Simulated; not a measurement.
# FeKF7Mn2, r2SCAN +U: a self-consistent calculation at fixed positions

Program: an electronic-structure code (development build), plane waves with its own PAW datasets. The cell is a stack of two films. It was generated, and needn't be a real material.

## Input

Lengths are in Å, energies in eV and positions fractional. Keys for the starting density, mixing and convergence are left out.

```yaml
crystal:
  lattice:
    - [6.439076, -0.074273, 0.04955]
    - [-0.043388, 3.77355, -0.019607]
    - [0.054672, -0.037033, 7.22148]
  atoms:
    - { symbol: Fe, position: [0.010906, 0.654377, 0.316428], spin: 4.0 }
    - { symbol: K, position: [0.514642, 0.23158, 0.336881] }
    - { symbol: F, position: [0.807718, 0.724538, 0.074084] }
    - { symbol: F, position: [0.251149, 0.699887, 0.082011] }
    - { symbol: F, position: [0.052139, 0.210186, 0.33815] }
    - { symbol: Mn, position: [0.013346, 0.5014, 0.729441], spin: 4.5 }
    - { symbol: Mn, position: [0.487164, 0.940496, 0.730602], spin: 4.5 }
    - { symbol: F, position: [0.300017, 0.465952, 0.688273] }
    - { symbol: F, position: [0.008191, 0.030487, 0.906659] }
    - { symbol: F, position: [0.681023, 0.475776, 0.748707] }
    - { symbol: F, position: [0.002245, 0.978305, 0.564913] }
kpoints:
  mp_grid: { grid: [3, 5, 3], shift: [0.5, 0.0, 0.0] }
magnetization:
  spin_polarized: true
scf:
  occupations: { method: gaussian, width: 0.1457 }
hamiltonian:
  pseudopotentials: { kind: paw }
  xc: r2scan
  hubbard:
    projectors: all-electron-ortho-atomic
    sites:
      - { species: Fe, l: d, u_eff: 3.12 }
      - { species: Mn, l: d, u_eff: 6.8 }
basis:
  ecutwfc: 500
```

## Result

- Free energy: -19503.6209 eV per cell, -1773.0564 eV per atom (its zero depends on the PAW datasets)
- Energy extrapolated to zero smearing: -19503.6169 eV per cell
- Valence electrons: 104
- k-points at the start of the run: 23
- Spin: collinear
- Total spin moment of the cell: about 14.0 μB

Electrons near each atom are the smooth valence density's integral over a sphere (radii in Å: Fe 1.40, K 1.40, F 0.96, Mn 1.40). The spheres may overlap, only waves up to 11 Å⁻¹ are summed, and the values aren't ionic charges. The spin moments are the program's own, from other spheres that don't overlap.

| Atom | Electrons | Spin moment, μB |
|---|---|---|
| Fe 1 | 15.66 | 3.12 |
| K 2 | 7.79 | 0.01 |
| F 3 | 6.64 | -0.01 |
| F 4 | 6.65 | 0.03 |
| F 5 | 6.87 | 0.10 |
| Mn 6 | 14.09 | 4.00 |
| Mn 7 | 13.46 | 4.37 |
| F 8 | 6.79 | 0.03 |
| F 9 | 6.68 | -0.05 |
| F 10 | 6.72 | 0.02 |
| F 11 | 6.77 | 0.06 |

Long-wave Fourier components of the smooth valence density, as its integral over the cell times exp(-iG·r), in electrons:

| h k l | d, Å | Re | Im |
|---|---|---|---|
| 0 0 1 | 7.221 | -7.72 | 14.2 |
| 1 0 0 | 6.437 | 24.5 | -5.85 |
| 1 0 1 | 4.841 | -3.52 | -7.76 |
| 1 0 -1 | 4.769 | -2.47 | 14.2 |
| 0 1 0 | 3.773 | -8.65 | 12.0 |
| 0 0 2 | 3.610 | -32.4 | 0.60 |
| 0 1 -1 | 3.358 | -2.10 | 10.8 |
| 0 1 1 | 3.330 | 4.31 | 9.52 |
| 1 -1 0 | 3.288 | -10.6 | -7.48 |
| 1 1 0 | 3.223 | -11.7 | 9.12 |
| 2 0 0 | 3.219 | 35.1 | -3.97 |
| 1 0 2 | 3.169 | 0.43 | 11.0 |
| 1 0 -2 | 3.129 | 5.83 | -7.87 |
| 1 -1 1 | 3.011 | -9.09 | -3.19 |

A later search on this cell and these settings reached a state 2.2 meV per atom lower, so the state above isn't the ground state.
